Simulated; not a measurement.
# ReSe2F6, a composed functional: a self-consistent calculation at fixed positions

Program: an electronic-structure code (development build), plane waves with its own PAW datasets. The cell is a known structure type with other elements put in, then strained and with its atoms displaced. It was generated, and needn't be a real material.

## Input

Lengths are in Å, energies in eV and positions fractional. Keys for the starting density, mixing and convergence are left out.

```yaml
crystal:
  lattice:
    - [3.4217, 5.854787, 0.055953]
    - [-3.439039, 5.864798, 0.03064]
    - [0.019695, 0.038898, 5.284605]
  atoms:
    - { symbol: Re, position: [0.99376, 0.004187, 0.043373] }
    - { symbol: Se, position: [0.685903, 0.658629, 0.71912] }
    - { symbol: Se, position: [0.346506, 0.371081, 0.307309] }
    - { symbol: F, position: [0.342918, 0.812744, 0.211599] }
    - { symbol: F, position: [0.820017, 0.291825, 0.224788] }
    - { symbol: F, position: [0.836734, 0.84052, 0.240693] }
    - { symbol: F, position: [0.135447, 0.148235, 0.78014] }
    - { symbol: F, position: [0.172949, 0.64701, 0.752714] }
    - { symbol: F, position: [0.703052, 0.126794, 0.774774] }
kpoints:
  mp_grid: { grid: [3, 3, 4], shift: [0.0, 0.0, 0.0] }
magnetization:
  spin_polarized: false
scf:
  occupations: { method: cold, width: 0.1139 }
  lower_state_search: "off"
hamiltonian:
  pseudopotentials: { kind: paw }
  xc: { exchange: r2scan, correlation: pbesol }
basis:
  ecutwfc: 500
```

## Result

- Free energy: -26713.2726 eV per cell, -2968.1414 eV per atom (its zero depends on the PAW datasets)
- Energy extrapolated to zero smearing: -26713.2708 eV per cell
- Valence electrons: 89
- k-points at the start of the run: 19
- Spin: not polarised

Electrons near each atom are the smooth valence density's integral over a sphere (radii in Å: Re 1.40, Se 1.40, F 0.96). The spheres may overlap, only waves up to 11 Å⁻¹ are summed, and the values aren't ionic charges.

| Atom | Electrons |
|---|---|
| Re 1 | 12.83 |
| Se 2 | 14.26 |
| Se 3 | 14.26 |
| F 4 | 6.57 |
| F 5 | 6.63 |
| F 6 | 6.59 |
| F 7 | 6.59 |
| F 8 | 6.55 |
| F 9 | 6.57 |

Long-wave Fourier components of the smooth valence density, as its integral over the cell times exp(-iG·r), in electrons:

| h k l | d, Å | Re | Im |
|---|---|---|---|
| 0 1 0 | 5.928 | 3.74 | 1.92 |
| 1 0 0 | 5.913 | 6.66 | 3.43 |
| 1 1 0 | 5.859 | 11.8 | 3.80 |
| 0 0 1 | 5.284 | 8.97 | -2.27 |
| 1 0 1 | 3.967 | 2.52 | 3.49 |
| 1 1 1 | 3.953 | 26.4 | -11.9 |
| 0 1 1 | 3.947 | 6.02 | -1.01 |
| 0 1 -1 | 3.943 | 25.0 | 1.24 |
| 1 0 -1 | 3.913 | 23.8 | -0.17 |
| 1 1 -1 | 3.896 | 0.28 | 4.11 |
| 1 -1 0 | 3.430 | 20.8 | 6.80 |
| 1 2 0 | 3.399 | 19.8 | -9.99 |
| 2 1 0 | 3.390 | 19.3 | -4.70 |
| 0 2 0 | 2.964 | -10.9 | -3.88 |

This state isn't known to be the ground state.
